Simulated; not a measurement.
# Sr2Ti2O6, r2SCAN: a self-consistent calculation at fixed positions

Program: an electronic-structure code (development build), plane waves with its own PAW datasets. The cell matches entry 7212245 of the Crystallography Open Database, at 1.007 times its volume per atom.

## Input

Lengths are in Å, energies in eV and positions fractional. Keys for the starting density, mixing and convergence are left out.

```yaml
crystal:
  lattice:
    - [3.91462876, 0.0, 0.0]
    - [0.0, 7.82925752, 0.0]
    - [0.0, 0.0, 3.91462876]
  atoms:
    - { symbol: Sr, position: [0.0, 0.0, 0.0] }
    - { symbol: Sr, position: [0.0, 0.5, 0.0] }
    - { symbol: Ti, position: [0.5, 0.25, 0.5] }
    - { symbol: Ti, position: [0.5, 0.75, 0.5] }
    - { symbol: O, position: [0.0, 0.25, 0.5] }
    - { symbol: O, position: [0.0, 0.75, 0.5] }
    - { symbol: O, position: [0.5, 0.0, 0.5] }
    - { symbol: O, position: [0.5, 0.5, 0.5] }
    - { symbol: O, position: [0.5, 0.25, 0.0] }
    - { symbol: O, position: [0.5, 0.75, 0.0] }
kpoints:
  mp_grid: { grid: [5, 3, 5], shift: [0.5, 0.5, 0.5] }
magnetization:
  spin_polarized: true
scf:
  occupations: { method: gaussian, width: 0.0132 }
hamiltonian:
  pseudopotentials: { kind: paw }
  xc: r2scan
basis:
  ecutwfc: 500
```

## Result

- Free energy: -15549.4490 eV per cell, -1554.9449 eV per atom (its zero depends on the PAW datasets)
- Energy extrapolated to zero smearing: -15549.4490 eV per cell
- Valence electrons: 80
- k-points at the start of the run: 12
- Spin: collinear, with every site's spin moment under 0.01 μB

Electrons near each atom are the smooth valence density's integral over a sphere (radii in Å: Sr 1.40, Ti 1.40, O 0.95). The spheres may overlap, only waves up to 11 Å⁻¹ are summed, and the values aren't ionic charges.

| Atom | Electrons |
|---|---|
| Sr 1 | 8.04 |
| Sr 2 | 8.04 |
| Ti 3 | 11.97 |
| Ti 4 | 11.97 |
| O 5 | 5.77 |
| O 6 | 5.77 |
| O 7 | 5.77 |
| O 8 | 5.77 |
| O 9 | 5.77 |
| O 10 | 5.77 |

Long-wave Fourier components of the smooth valence density, as its integral over the cell times exp(-iG·r), in electrons:

| h k l | d, Å | Re | Im |
|---|---|---|---|
| 0 0 1 | 3.915 | -15.2 | 0.00 |
| 0 2 0 | 3.915 | -15.2 | 0.00 |
| 1 0 0 | 3.915 | -15.2 | 0.00 |
| 0 2 1 | 2.768 | 13.1 | 0.00 |
| 0 2 -1 | 2.768 | 13.1 | 0.00 |
| 1 0 1 | 2.768 | 13.1 | 0.00 |
| 1 0 -1 | 2.768 | 13.1 | 0.00 |
| 1 2 0 | 2.768 | 13.1 | 0.00 |
| 1 -2 0 | 2.768 | 13.1 | 0.00 |
| 1 2 1 | 2.260 | 16.5 | 0.00 |
| 1 2 -1 | 2.260 | 16.5 | 0.00 |
| 1 -2 1 | 2.260 | 16.5 | 0.00 |
| 1 -2 -1 | 2.260 | 16.5 | 0.00 |
| 0 0 2 | 1.957 | 31.4 | 0.00 |

This state isn't known to be the ground state.
